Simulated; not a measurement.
# Ag3BO3, r2SCAN: a self-consistent calculation at fixed positions

Program: an electronic-structure code (development build), plane waves with its own PAW datasets. The cell is a slab in vacuum. It was generated, and needn't be a real material.

## Input

Lengths are in Å, energies in eV and positions fractional. Keys for the starting density, mixing and convergence are left out.

```yaml
crystal:
  lattice:
    - [5.866861, 0.0, 0.0]
    - [-0.247174, -10.096958, 0.0]
    - [0.0, 0.0, 18.00566496]
  atoms:
    - { symbol: Ag, position: [0.428026, 0.095963, 0.47745295] }
    - { symbol: Ag, position: [0.402629, 0.59488, 0.47207365] }
    - { symbol: Ag, position: [0.703733, 0.839335, 0.51510296] }
    - { symbol: B, position: [0.702729, 0.339887, 0.51806647] }
    - { symbol: O, position: [0.914921, 0.259361, 0.50094195] }
    - { symbol: O, position: [0.508882, 0.266813, 0.52792635] }
    - { symbol: O, position: [0.694815, 0.477373, 0.51107425] }
kpoints:
  mp_grid: { grid: [3, 2, 1], shift: [0.5, 0.5, 0.0] }
magnetization:
  spin_polarized: false
scf:
  occupations: { method: cold, width: 0.032 }
  lower_state_search: "off"
hamiltonian:
  pseudopotentials: { kind: paw }
  xc: r2scan
efield:
  axis: 3
  dipole_correction: true
  amplitude: -0.034
basis:
  ecutwfc: 500
```

## Result

- Free energy: -24664.7855 eV per cell, -3523.5408 eV per atom (its zero depends on the PAW datasets)
- Energy extrapolated to zero smearing: -24664.7855 eV per cell
- Valence electrons: 78
- k-points at the start of the run: 3
- Spin: not polarised

Electrons near each atom are the smooth valence density's integral over a sphere (radii in Å: Ag 1.40, B 1.15, O 0.95). The spheres may overlap, only waves up to 11 Å⁻¹ are summed, and the values aren't ionic charges.

| Atom | Electrons |
|---|---|
| Ag 1 | 17.90 |
| Ag 2 | 17.77 |
| Ag 3 | 17.78 |
| B 4 | 4.77 |
| O 5 | 5.50 |
| O 6 | 5.79 |
| O 7 | 5.71 |

Long-wave Fourier components of the smooth valence density, as its integral over the cell times exp(-iG·r), in electrons:

| h k l | d, Å | Re | Im |
|---|---|---|---|
| 0 0 1 | 18.006 | -76.4 | -2.21 |
| 0 1 0 | 10.097 | 1.21 | 0.12 |
| 0 0 2 | 9.003 | 71.7 | 4.19 |
| 0 1 1 | 8.807 | -0.97 | 0.59 |
| 0 1 -1 | 8.807 | -1.56 | -0.82 |
| 0 1 2 | 6.720 | 0.91 | -1.24 |
| 0 1 -2 | 6.720 | 1.93 | 1.43 |
| 0 0 3 | 6.002 | -64.5 | -5.74 |
| 1 0 0 | 5.865 | -37.0 | 10.0 |
| 1 0 1 | 5.577 | 31.4 | -7.16 |
| 1 0 -1 | 5.577 | 40.8 | -12.8 |
| 0 1 3 | 5.159 | -1.08 | 1.76 |
| 0 1 -3 | 5.159 | -2.24 | -1.92 |
| 1 -1 0 | 5.126 | 5.42 | 5.54 |

This state isn't known to be the ground state.
